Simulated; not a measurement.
# Pd3Tl3Y3, a composed functional: a self-consistent calculation at fixed positions

Program: an electronic-structure code (development build), plane waves with its own PAW datasets. The cell matches entry 1523613 of the Crystallography Open Database, at 1.038 times its volume per atom.

## Input

Lengths are in Å, energies in eV and positions fractional. Keys for the starting density, mixing and convergence are left out.

```yaml
crystal:
  lattice:
    - [3.922768, 6.794428, 0.0]
    - [-3.922768, 6.794428, 0.0]
    - [0.0, 0.0, 3.798219]
  atoms:
    - { symbol: Pd, position: [0.0, 0.0, 0.5] }
    - { symbol: Tl, position: [0.245, 0.755, 0.0] }
    - { symbol: Tl, position: [0.755, 0.0, 0.0] }
    - { symbol: Tl, position: [0.0, 0.245, 0.0] }
    - { symbol: Pd, position: [0.3333, 0.3334, 0.0] }
    - { symbol: Pd, position: [0.6667, 0.6666, 0.0] }
    - { symbol: "Y", position: [0.585, 0.415, 0.5] }
    - { symbol: "Y", position: [0.415, 0.0, 0.5] }
    - { symbol: "Y", position: [0.0, 0.585, 0.5] }
kpoints:
  mp_grid: { grid: [3, 3, 5], shift: [0.0, 0.0, 0.0] }
magnetization:
  spin_polarized: false
scf:
  occupations: { method: fermi_dirac }
  lower_state_search: "off"
hamiltonian:
  pseudopotentials: { kind: paw }
  xc: { exchange: { b88: 0.84, rpw86: 0.16 }, correlation: pbesol }
basis:
  ecutwfc: 420
```

## Result

- Free energy: -67166.1843 eV per cell, -7462.9094 eV per atom (its zero depends on the PAW datasets)
- Energy extrapolated to zero smearing: -67166.0668 eV per cell
- Valence electrons: 126
- k-points at the start of the run: 12
- Spin: not polarised

Electrons near each atom are the smooth valence density's integral over a sphere (radii in Å: Pd 1.40, Tl 1.40, Y 1.40). The spheres may overlap, only waves up to 11 Å⁻¹ are summed, and the values aren't ionic charges.

| Atom | Electrons |
|---|---|
| Pd 1 | 17.51 |
| Tl 2 | 11.47 |
| Tl 3 | 11.47 |
| Tl 4 | 11.47 |
| Pd 5 | 17.32 |
| Pd 6 | 17.32 |
| Y 7 | 8.82 |
| Y 8 | 8.82 |
| Y 9 | 8.82 |

Long-wave Fourier components of the smooth valence density, as its integral over the cell times exp(-iG·r), in electrons:

| h k l | d, Å | Re | Im |
|---|---|---|---|
| 0 1 0 | 6.794 | 5.37 | 0.00 |
| 1 0 0 | 6.794 | 5.39 | 0.00 |
| 1 1 0 | 6.794 | 5.39 | 0.00 |
| 1 2 0 | 3.923 | 25.0 | 4.23 |
| 1 -1 0 | 3.923 | 25.0 | 4.23 |
| 2 1 0 | 3.923 | 25.0 | -4.23 |
| 0 0 1 | 3.798 | 19.7 | 0.00 |
| 0 2 0 | 3.397 | 3.86 | 0.00 |
| 2 0 0 | 3.397 | 3.83 | 0.00 |
| 2 2 0 | 3.397 | 3.83 | 0.00 |
| 0 1 1 | 3.315 | -12.9 | 0.00 |
| 0 1 -1 | 3.315 | -12.9 | 0.00 |
| 1 0 1 | 3.315 | -12.9 | 0.00 |
| 1 0 -1 | 3.315 | -12.9 | 0.00 |

This state isn't known to be the ground state.
